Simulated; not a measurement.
# Cs2NaVCl6, r2SCAN: a self-consistent calculation at fixed positions

Program: an electronic-structure code (development build), plane waves with its own PAW datasets. The cell is a slab in vacuum. It was generated, and needn't be a real material.

## Input

Lengths are in Å, energies in eV and positions fractional. Keys for the starting density, mixing and convergence are left out.

```yaml
crystal:
  lattice:
    - [7.342911, 0.0, 0.0]
    - [3.607557, -6.418964, 0.0]
    - [0.0, 0.0, 21.27361992]
  atoms:
    - { symbol: Cs, position: [0.449783, 0.468048, 0.53989439] }
    - { symbol: Cs, position: [0.784293, 0.784017, 0.40094828] }
    - { symbol: Na, position: [0.741377, 0.819208, 0.60044412] }
    - { symbol: V, position: [0.148431, 0.13954, 0.46292039] }
    - { symbol: Cl, position: [0.794793, 0.276188, 0.39955588] }
    - { symbol: Cl, position: [0.278727, 0.826026, 0.41542659] }
    - { symbol: Cl, position: [0.399176, 0.984429, 0.54292151] }
    - { symbol: Cl, position: [0.95948, 0.436798, 0.52735635] }
    - { symbol: Cl, position: [0.971964, 0.948285, 0.53550567] }
    - { symbol: Cl, position: [0.280033, 0.285632, 0.40077808] }
kpoints:
  mp_grid: { grid: [3, 3, 1], shift: [0.5, 0.0, 0.0] }
magnetization:
  spin_polarized: false
scf:
  occupations: { method: fermi_dirac }
  lower_state_search: "off"
hamiltonian:
  pseudopotentials: { kind: paw }
  xc: r2scan
efield:
  axis: 3
  dipole_correction: true
basis:
  ecutwfc: 500
```

## Result

- Free energy: -22295.4961 eV per cell, -2229.5496 eV per atom (its zero depends on the PAW datasets)
- Energy extrapolated to zero smearing: -22295.3151 eV per cell
- Valence electrons: 82
- k-points at the start of the run: 5
- Spin: not polarised

Electrons near each atom are the smooth valence density's integral over a sphere (radii in Å: Cs 1.40, Na 1.40, V 1.40, Cl 1.28). The spheres may overlap, only waves up to 11 Å⁻¹ are summed, and the values aren't ionic charges.

| Atom | Electrons |
|---|---|
| Cs 1 | 6.67 |
| Cs 2 | 6.67 |
| Na 3 | 8.22 |
| V 4 | 12.15 |
| Cl 5 | 6.18 |
| Cl 6 | 6.26 |
| Cl 7 | 6.29 |
| Cl 8 | 6.26 |
| Cl 9 | 6.22 |
| Cl 10 | 6.26 |

Long-wave Fourier components of the smooth valence density, as the integral over the cell of the density times exp(-iG·r), in electrons:

| h k l | d, Å | Re | Im |
|---|---|---|---|
| 0 0 1 | 21.274 | -72.8 | -7.90 |
| 0 0 2 | 10.637 | 49.1 | 11.2 |
| 0 0 3 | 7.091 | -20.4 | -8.15 |
| 0 1 0 | 6.419 | 12.3 | -2.76 |
| 1 0 0 | 6.401 | 8.02 | -3.76 |
| 1 1 0 | 6.346 | -9.44 | -10.8 |
| 0 1 1 | 6.145 | -17.7 | 3.34 |
| 0 1 -1 | 6.145 | -4.47 | 3.61 |
| 1 0 1 | 6.130 | -12.7 | 2.33 |
| 1 0 -1 | 6.130 | -2.76 | 8.03 |
| 1 1 1 | 6.082 | 3.17 | 8.69 |
| 1 1 -1 | 6.082 | 12.1 | 13.0 |
| 0 1 2 | 5.496 | 18.8 | -4.62 |
| 0 1 -2 | 5.496 | -3.00 | -5.99 |

This state isn't known to be the ground state.
